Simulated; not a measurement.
# Sr2Zr2F12, r2SCAN: a self-consistent calculation at fixed positions

Program: an electronic-structure code (development build), plane waves with its own PAW datasets. The cell is a known structure type with other elements put in, at an estimated volume, with no exact symmetry. It was generated, and needn't be a real material.

## Input

Lengths are in Å, energies in eV and positions fractional. Keys for the starting density, mixing and convergence are left out.

```yaml
crystal:
  lattice:
    - [5.5014802, 0.01416026, -0.01490201]
    - [0.01416026, 5.41520177, -0.10266088]
    - [-0.02180534, -0.15021298, 8.06029317]
  atoms:
    - { symbol: Sr, position: [0.992018, 0.99911, 0.500852] }
    - { symbol: Sr, position: [0.000848, 0.001414, 0.002141] }
    - { symbol: Zr, position: [0.530416, 0.495426, 0.762249] }
    - { symbol: Zr, position: [0.496411, 0.51062, 0.24995] }
    - { symbol: F, position: [0.216276, 0.271956, 0.317448] }
    - { symbol: F, position: [0.734143, 0.21944, 0.820033] }
    - { symbol: F, position: [0.786236, 0.732936, 0.320894] }
    - { symbol: F, position: [0.254921, 0.795885, 0.81215] }
    - { symbol: F, position: [0.789195, 0.736239, 0.691289] }
    - { symbol: F, position: [0.25134, 0.79384, 0.174355] }
    - { symbol: F, position: [0.216656, 0.255846, 0.687561] }
    - { symbol: F, position: [0.746455, 0.213981, 0.181033] }
    - { symbol: F, position: [0.349134, 0.678508, 0.496216] }
    - { symbol: F, position: [0.325823, 0.350117, 0.002657] }
    - { symbol: F, position: [0.649294, 0.309284, 0.506519] }
    - { symbol: F, position: [0.695249, 0.665275, 0.995512] }
kpoints:
  mp_grid: { grid: [3, 4, 3], shift: [0.0, 0.0, 0.0] }
magnetization:
  spin_polarized: false
scf:
  occupations: { method: tetrahedron }
  lower_state_search: "off"
hamiltonian:
  pseudopotentials: { kind: paw }
  xc: r2scan
basis:
  ecutwfc: 500
```

## Result

- Free energy: -25247.1311 eV per cell, -1577.9457 eV per atom (its zero depends on the PAW datasets)
- Valence electrons: 128
- k-points at the start of the run: 19
- Spin: not polarised

Electrons near each atom are the smooth valence density's integral over a sphere (radii in Å: Sr 1.40, Zr 1.40, F 0.96). The spheres may overlap, only waves up to 11 Å⁻¹ are summed, and the values aren't ionic charges.

| Atom | Electrons |
|---|---|
| Sr 1 | 8.03 |
| Sr 2 | 8.09 |
| Zr 3 | 9.85 |
| Zr 4 | 9.68 |
| F 5 | 6.74 |
| F 6 | 6.79 |
| F 7 | 6.76 |
| F 8 | 6.73 |
| F 9 | 6.76 |
| F 10 | 6.75 |
| F 11 | 6.73 |
| F 12 | 6.75 |
| F 13 | 6.71 |
| F 14 | 6.72 |
| F 15 | 6.72 |
| F 16 | 6.73 |

Long-wave Fourier components of the smooth valence density, as the integral over the cell of the density times exp(-iG·r), in electrons:

| h k l | d, Å | Re | Im |
|---|---|---|---|
| 0 0 1 | 8.056 | 1.44 | 0.65 |
| 1 0 0 | 5.501 | -11.1 | 1.86 |
| 0 1 0 | 5.412 | -11.5 | 0.22 |
| 0 1 -1 | 4.573 | 0.48 | -0.19 |
| 1 0 -1 | 4.554 | 1.18 | 0.60 |
| 1 0 1 | 4.532 | -2.86 | -0.21 |
| 0 1 1 | 4.416 | 1.68 | 0.84 |
| 0 0 2 | 4.028 | -10.6 | 1.10 |
| 1 1 0 | 3.868 | 30.5 | -0.12 |
| 1 -1 0 | 3.849 | 31.0 | -2.45 |
| 1 1 -1 | 3.529 | 0.20 | -0.20 |
| 1 -1 1 | 3.504 | 3.09 | -1.22 |
| 1 1 1 | 3.446 | 2.73 | -0.63 |
| 1 -1 -1 | 3.442 | -4.10 | -1.12 |

This state isn't known to be the ground state.
